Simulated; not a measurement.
# LaB6, a composed functional: a self-consistent calculation at fixed positions

Program: an electronic-structure code (development build), plane waves with its own PAW datasets. The cell is a known structure type with other elements put in, at an estimated volume, with no exact symmetry. It was generated, and needn't be a real material.

## Input

Lengths are in Å, energies in eV and positions fractional. Keys for the starting density, mixing and convergence are left out.

```yaml
crystal:
  lattice:
    - [4.11206081, 0.01599478, -0.02750232]
    - [0.01599478, 4.11209736, -0.02113702]
    - [-0.02750232, -0.02113702, 4.08081024]
  atoms:
    - { symbol: La, position: [0.006675, 0.995887, 0.998735] }
    - { symbol: B, position: [0.202831, 0.502895, 0.496219] }
    - { symbol: B, position: [0.498401, 0.203653, 0.503473] }
    - { symbol: B, position: [0.808206, 0.488407, 0.498438] }
    - { symbol: B, position: [0.504866, 0.810575, 0.495088] }
    - { symbol: B, position: [0.500888, 0.50293, 0.20109] }
    - { symbol: B, position: [0.49463, 0.495973, 0.793957] }
kpoints:
  mp_grid: { grid: [5, 5, 5], shift: [0.0, 0.0, 0.0] }
magnetization:
  spin_polarized: false
scf:
  occupations: { method: fermi_dirac }
  lower_state_search: "off"
hamiltonian:
  pseudopotentials: { kind: paw }
  xc: { exchange: { b88: 0.43, rpbe: 0.57 }, correlation: lyp }
basis:
  ecutwfc: 420
```

## Result

- Free energy: -7203.6408 eV per cell, -1029.0915 eV per atom (its zero depends on the PAW datasets)
- Energy extrapolated to zero smearing: -7203.6178 eV per cell
- Valence electrons: 29
- k-points at the start of the run: 63
- Spin: not polarised

Electrons near each atom are the smooth valence density's integral over a sphere (radii in Å: La 1.40, B 1.15). The spheres may overlap, only waves up to 11 Å⁻¹ are summed, and the values aren't ionic charges.

| Atom | Electrons |
|---|---|
| La 1 | 8.26 |
| B 2 | 3.75 |
| B 3 | 3.79 |
| B 4 | 3.64 |
| B 5 | 3.61 |
| B 6 | 3.69 |
| B 7 | 3.71 |

Long-wave Fourier components of the smooth valence density, as its integral over the cell times exp(-iG·r), in electrons:

| h k l | d, Å | Re | Im |
|---|---|---|---|
| 0 1 0 | 4.112 | -0.69 | -0.03 |
| 1 0 0 | 4.112 | -0.72 | -0.33 |
| 0 0 1 | 4.080 | -0.86 | -0.02 |
| 1 1 0 | 2.919 | 4.82 | 0.07 |
| 1 0 -1 | 2.916 | 4.82 | -0.17 |
| 0 1 -1 | 2.911 | 4.70 | 0.18 |
| 1 -1 0 | 2.896 | 4.60 | -0.19 |
| 0 1 1 | 2.882 | 4.85 | 0.29 |
| 1 0 1 | 2.877 | 4.76 | -0.15 |
| 1 1 -1 | 2.393 | 4.55 | -0.15 |
| 1 -1 -1 | 2.364 | 4.29 | -0.22 |
| 1 -1 1 | 2.359 | 4.41 | -0.13 |
| 1 1 1 | 2.355 | 4.10 | -0.06 |
| 0 2 0 | 2.056 | 3.14 | 0.26 |

This state isn't known to be the ground state.
